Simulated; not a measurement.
# KBrO3, PBE: a self-consistent calculation at fixed positions

Program: an electronic-structure code (development build), plane waves with its own PAW datasets. The cell is a known structure type with other elements put in, at an estimated volume, with no exact symmetry. It was generated, and needn't be a real material.

## Input

Lengths are in Å, energies in eV and positions fractional. Keys for the starting density, mixing and convergence are left out.

```yaml
crystal:
  lattice:
    - [4.43957147, 0.06989678, -0.05479638]
    - [0.3794172, 4.38277841, -0.11570212]
    - [0.25969089, 0.17870697, 4.35311556]
  atoms:
    - { symbol: K, position: [0.966139, 0.001042, 0.968202] }
    - { symbol: Br, position: [0.50721, 0.507728, 0.513831] }
    - { symbol: O, position: [0.575385, 0.589858, 0.134511] }
    - { symbol: O, position: [0.128442, 0.604516, 0.604175] }
    - { symbol: O, position: [0.564523, 0.138988, 0.578274] }
kpoints:
  mp_grid: { grid: [4, 4, 4], shift: [0.0, 0.5, 0.5] }
magnetization:
  spin_polarized: false
scf:
  occupations: { method: fermi_dirac, width: 0.0535 }
  lower_state_search: "off"
hamiltonian:
  pseudopotentials: { kind: paw }
  xc: pbe
basis:
  ecutwfc: 420
```

## Result

- Free energy: -6018.5349 eV per cell, -1203.7070 eV per atom (its zero depends on the PAW datasets)
- Energy extrapolated to zero smearing: -6018.5349 eV per cell
- Valence electrons: 34
- k-points at the start of the run: 32
- Spin: not polarised

Electrons near each atom are the smooth valence density's integral over a sphere (radii in Å: K 1.40, Br 1.40, O 0.95). The spheres may overlap, only waves up to 11 Å⁻¹ are summed, and the values aren't ionic charges.

| Atom | Electrons |
|---|---|
| K 1 | 7.88 |
| Br 2 | 7.97 |
| O 3 | 5.68 |
| O 4 | 5.68 |
| O 5 | 5.76 |

Long-wave Fourier components of the smooth valence density, as the integral over the cell of the density times exp(-iG·r), in electrons:

| h k l | d, Å | Re | Im |
|---|---|---|---|
| 1 0 0 | 4.412 | -3.61 | 2.29 |
| 0 1 0 | 4.377 | -2.84 | 2.23 |
| 0 0 1 | 4.359 | -3.01 | 3.46 |
| 1 1 0 | 3.278 | 8.76 | 5.93 |
| 1 0 1 | 3.175 | 8.83 | 7.16 |
| 0 1 1 | 3.112 | 7.28 | 5.11 |
| 0 1 -1 | 3.066 | 3.53 | -0.54 |
| 1 0 -1 | 3.032 | 3.40 | -0.40 |
| 1 -1 0 | 2.961 | 3.31 | 0.15 |
| 1 1 1 | 2.679 | -1.89 | -9.12 |
| 1 1 -1 | 2.565 | 12.0 | -6.37 |
| 1 -1 1 | 2.474 | 11.4 | -3.59 |
| 1 -1 -1 | 2.426 | 10.2 | 7.84 |
| 2 0 0 | 2.206 | 8.41 | -7.42 |

This state isn't known to be the ground state.
